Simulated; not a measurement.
# SnPdSc, PBE with spin-orbit coupling: a self-consistent calculation at fixed positions

Program: an electronic-structure code (development build), plane waves with its own PAW datasets. The cell is a known structure type with other elements put in, then strained and with its atoms displaced. It was generated, and needn't be a real material.

## Input

Lengths are in Å, energies in eV and positions fractional. Keys for the starting density, mixing and convergence are left out.

```yaml
crystal:
  lattice:
    - [0.012876, 3.120234, 3.109252]
    - [3.099643, 0.013425, 3.108704]
    - [3.10454, 3.124582, 0.008528]
  atoms:
    - { symbol: Sn, position: [0.027246, 0.944778, 0.981897] }
    - { symbol: Pd, position: [0.771921, 0.683041, 0.81334] }
    - { symbol: Sc, position: [0.43915, 0.471678, 0.543498] }
kpoints:
  mp_grid: { grid: [5, 5, 5], shift: [0.0, 0.0, 0.0] }
magnetization:
  noncollinear: true
  spin_orbit: true
scf:
  occupations: { method: methfessel_paxton, width: 0.0235 }
hamiltonian:
  pseudopotentials: { kind: paw_fr }
  xc: pbe
basis:
  ecutwfc: 420
```

## Result

- Free energy: -15138.6752 eV per cell, -5046.2251 eV per atom (its zero depends on the PAW datasets)
- Energy extrapolated to zero smearing: -15138.6752 eV per cell
- Valence electrons: 43
- k-points at the start of the run: 63
- Spin: spinor wavefunctions, with every site's spin moment under 0.01 μB

Electrons near each atom are the smooth valence density's integral over a sphere (radii in Å: Sn 1.40, Pd 1.40, Sc 1.40). The spheres may overlap, only waves up to 11 Å⁻¹ are summed, and the values aren't ionic charges.

| Atom | Electrons |
|---|---|
| Sn 1 | 12.55 |
| Pd 2 | 17.70 |
| Sc 3 | 9.76 |

Long-wave Fourier components of the smooth valence density, as its integral over the cell times exp(-iG·r), in electrons:

| h k l | d, Å | Re | Im |
|---|---|---|---|
| 1 1 1 | 3.599 | 0.50 | -12.5 |
| 0 0 1 | 3.586 | 7.50 | 15.2 |
| 1 0 0 | 3.579 | 4.40 | 8.72 |
| 0 1 0 | 3.579 | -3.69 | 13.9 |
| 1 0 1 | 3.116 | 4.59 | 6.36 |
| 1 1 0 | 3.105 | 2.26 | 1.58 |
| 0 1 1 | 3.096 | 2.00 | 2.84 |
| 2 1 1 | 2.202 | 17.6 | 1.43 |
| 1 1 2 | 2.202 | 17.4 | -1.75 |
| 0 1 -1 | 2.196 | 15.6 | 9.49 |
| 1 2 1 | 2.195 | 16.8 | 8.07 |
| 1 -1 0 | 2.190 | 16.6 | -6.39 |
| 1 0 -1 | 2.189 | 17.3 | 3.27 |
| 2 1 2 | 1.882 | 5.23 | 4.87 |

This state isn't known to be the ground state.
